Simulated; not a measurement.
# Y2Si2O7, r2SCAN: a self-consistent calculation at fixed positions

Program: an electronic-structure code (development build), plane waves with its own PAW datasets. The cell is strained, with displaced atoms. It was generated, and needn't be a real material.

## Input

Lengths are in Å, energies in eV and positions fractional. Keys for the starting density, mixing and convergence are left out.

```yaml
crystal:
  lattice:
    - [3.506446, 4.497459, -0.026151]
    - [3.424226, -4.434426, 0.013964]
    - [0.975719, 0.029477, -4.673809]
  atoms:
    - { symbol: "Y", position: [0.308241, 0.706688, 0.997788] }
    - { symbol: "Y", position: [0.680125, 0.305903, 0.036045] }
    - { symbol: Si, position: [0.213093, 0.215402, 0.618184] }
    - { symbol: Si, position: [0.815429, 0.784849, 0.400929] }
    - { symbol: O, position: [0.015676, 0.997079, 0.492011] }
    - { symbol: O, position: [0.367441, 0.38281, 0.300485] }
    - { symbol: O, position: [0.647182, 0.641461, 0.689276] }
    - { symbol: O, position: [0.357486, 0.07311, 0.810984] }
    - { symbol: O, position: [0.923968, 0.629605, 0.211158] }
    - { symbol: O, position: [0.617177, 0.914115, 0.206862] }
    - { symbol: O, position: [0.092496, 0.371541, 0.758717] }
kpoints:
  mp_grid: { grid: [4, 4, 4], shift: [0.5, 0.0, 0.5] }
magnetization:
  spin_polarized: false
scf:
  occupations: { method: fermi_dirac }
  lower_state_search: "off"
hamiltonian:
  pseudopotentials: { kind: paw }
  xc: r2scan
basis:
  ecutwfc: 500
```

## Result

- Free energy: -12995.6413 eV per cell, -1181.4219 eV per atom (its zero depends on the PAW datasets)
- Energy extrapolated to zero smearing: -12995.6413 eV per cell
- Valence electrons: 72
- k-points at the start of the run: 32
- Spin: not polarised

Electrons near each atom are the smooth valence density's integral over a sphere (radii in Å: Y 1.40, Si 1.40, O 0.95). The spheres may overlap, only waves up to 11 Å⁻¹ are summed, and the values aren't ionic charges.

| Atom | Electrons |
|---|---|
| Y 1 | 8.99 |
| Y 2 | 8.88 |
| Si 3 | 8.17 |
| Si 4 | 7.82 |
| O 5 | 6.02 |
| O 6 | 5.87 |
| O 7 | 5.91 |
| O 8 | 5.95 |
| O 9 | 6.01 |
| O 10 | 5.82 |
| O 11 | 6.04 |

Long-wave Fourier components of the smooth valence density, as the integral over the cell of the density times exp(-iG·r), in electrons:

| h k l | d, Å | Re | Im |
|---|---|---|---|
| 1 0 0 | 5.443 | -4.53 | -1.73 |
| 0 1 0 | 5.359 | -4.00 | 1.36 |
| 0 0 1 | 4.672 | 7.66 | -1.82 |
| 1 -1 0 | 4.465 | 3.95 | -1.40 |
| 1 0 1 | 3.888 | -1.67 | 0.85 |
| 0 1 1 | 3.833 | 0.14 | 1.00 |
| 1 1 0 | 3.391 | -5.53 | -0.72 |
| 1 0 -1 | 3.279 | -15.5 | -1.48 |
| 0 1 -1 | 3.276 | -9.39 | -0.46 |
| 1 -1 1 | 3.242 | -20.3 | 0.14 |
| 1 -1 -1 | 3.214 | -18.2 | -2.74 |
| 1 1 1 | 3.060 | 18.1 | -2.12 |
| 2 -1 0 | 2.742 | 6.23 | -0.75 |
| 2 0 0 | 2.721 | -1.16 | -1.53 |

This state isn't known to be the ground state.
